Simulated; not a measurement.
# Sr2F4, a composed functional: a self-consistent calculation at fixed positions

Program: an electronic-structure code (development build), plane waves with its own PAW datasets. The cell is disordered. It was generated, and needn't be a real material.

## Input

Lengths are in Å, energies in eV and positions fractional. Keys for the starting density, mixing and convergence are left out.

```yaml
crystal:
  lattice:
    - [4.666887, 0.554554, -0.172673]
    - [0.749823, 4.88027, 1.297018]
    - [0.709748, -0.289946, 4.630654]
  atoms:
    - { symbol: Sr, position: [0.873165, 0.747824, 0.668053] }
    - { symbol: Sr, position: [0.421089, 0.396159, 0.209582] }
    - { symbol: F, position: [0.092924, 0.22594, 0.895177] }
    - { symbol: F, position: [0.311421, 0.926544, 0.804517] }
    - { symbol: F, position: [0.112781, 0.91484, 0.139964] }
    - { symbol: F, position: [0.931988, 0.256997, 0.456931] }
kpoints:
  mp_grid: { grid: [4, 4, 4], shift: [0.0, 0.5, 0.5] }
magnetization:
  spin_polarized: false
scf:
  occupations: { method: fermi_dirac }
  lower_state_search: "off"
hamiltonian:
  pseudopotentials: { kind: paw }
  xc: { exchange: r2scan, correlation: pbesol }
basis:
  ecutwfc: 500
```

## Result

- Free energy: -10370.0732 eV per cell, -1728.3455 eV per atom (its zero depends on the PAW datasets)
- Energy extrapolated to zero smearing: -10370.0732 eV per cell
- Valence electrons: 48
- k-points at the start of the run: 32
- Spin: not polarised

Electrons near each atom are the smooth valence density's integral over a sphere (radii in Å: Sr 1.40, F 0.96). The spheres may overlap, only waves up to 11 Å⁻¹ are summed, and the values aren't ionic charges.

| Atom | Electrons |
|---|---|
| Sr 1 | 7.97 |
| Sr 2 | 7.92 |
| F 3 | 6.78 |
| F 4 | 6.77 |
| F 5 | 6.78 |
| F 6 | 6.73 |

Long-wave Fourier components of the smooth valence density, as the integral over the cell of the density times exp(-iG·r), in electrons:

| h k l | d, Å | Re | Im |
|---|---|---|---|
| 0 1 0 | 4.850 | 6.53 | -4.01 |
| 0 0 1 | 4.578 | 3.44 | 2.71 |
| 1 0 0 | 4.547 | 12.8 | -9.50 |
| 1 1 0 | 3.787 | 4.39 | -9.16 |
| 0 1 1 | 3.708 | -1.62 | 6.32 |
| 1 0 1 | 3.321 | -3.03 | -8.07 |
| 1 1 1 | 3.252 | 9.94 | -13.4 |
| 1 0 -1 | 3.139 | -1.32 | -14.3 |
| 0 1 -1 | 3.046 | 9.71 | -4.47 |
| 1 -1 0 | 2.988 | 6.32 | -3.70 |
| 1 1 -1 | 2.669 | -5.42 | 8.09 |
| 1 -1 -1 | 2.603 | 4.30 | -0.63 |
| 0 2 0 | 2.425 | -7.03 | 10.6 |
| 1 -1 1 | 2.412 | 3.90 | -7.26 |

This state isn't known to be the ground state.
